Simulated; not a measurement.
# Ta3Lu, r2SCAN: a self-consistent calculation at fixed positions

Program: an electronic-structure code (development build), plane waves with its own PAW datasets. The cell is a known structure type with other elements put in, at an estimated volume. It was generated, and needn't be a real material.

## Input

Lengths are in Å, energies in eV and positions fractional. Keys for the starting density, mixing and convergence are left out.

```yaml
crystal:
  lattice:
    - [4.21765, 0.0, 0.0]
    - [0.0, 4.21765, 0.0]
    - [0.0, 0.0, 4.21765]
  atoms:
    - { symbol: Ta, position: [0.0, 0.5, 0.5] }
    - { symbol: Ta, position: [0.5, 0.0, 0.5] }
    - { symbol: Ta, position: [0.5, 0.5, 0.0] }
    - { symbol: Lu, position: [0.0, 0.0, 0.0] }
kpoints:
  mp_grid: { grid: [4, 4, 4], shift: [0.0, 0.0, 0.0] }
magnetization:
  spin_polarized: false
scf:
  occupations: { method: fermi_dirac }
  lower_state_search: "off"
hamiltonian:
  pseudopotentials: { kind: paw }
  xc: r2scan
basis:
  ecutwfc: 500
```

## Result

- Free energy: -44574.8313 eV per cell, -11143.7078 eV per atom (its zero depends on the PAW datasets)
- Energy extrapolated to zero smearing: -44574.7506 eV per cell
- Valence electrons: 64
- k-points at the start of the run: 10
- Spin: not polarised

Electrons near each atom are the smooth valence density's integral over a sphere (radii in Å: Ta 1.40, Lu 1.40). The spheres may overlap, only waves up to 11 Å⁻¹ are summed, and the values aren't ionic charges.

| Atom | Electrons |
|---|---|
| Ta 1 | 11.29 |
| Ta 2 | 11.29 |
| Ta 3 | 11.29 |
| Lu 4 | 23.35 |

Long-wave Fourier components of the smooth valence density, as its integral over the cell times exp(-iG·r), in electrons:

| h k l | d, Å | Re | Im |
|---|---|---|---|
| 0 0 1 | 4.218 | 11.2 | 0.00 |
| 0 1 0 | 4.218 | 11.2 | 0.00 |
| 1 0 0 | 4.218 | 11.2 | 0.00 |
| 0 1 1 | 2.982 | 10.7 | 0.00 |
| 0 1 -1 | 2.982 | 10.7 | 0.00 |
| 1 0 1 | 2.982 | 10.7 | 0.00 |
| 1 0 -1 | 2.982 | 10.7 | 0.00 |
| 1 1 0 | 2.982 | 10.7 | 0.00 |
| 1 -1 0 | 2.982 | 10.7 | 0.00 |
| 1 1 1 | 2.435 | 29.6 | 0.00 |
| 1 1 -1 | 2.435 | 29.6 | 0.00 |
| 1 -1 1 | 2.435 | 29.6 | 0.00 |
| 1 -1 -1 | 2.435 | 29.6 | 0.00 |
| 0 0 2 | 2.109 | 24.6 | 0.00 |

This state isn't known to be the ground state.
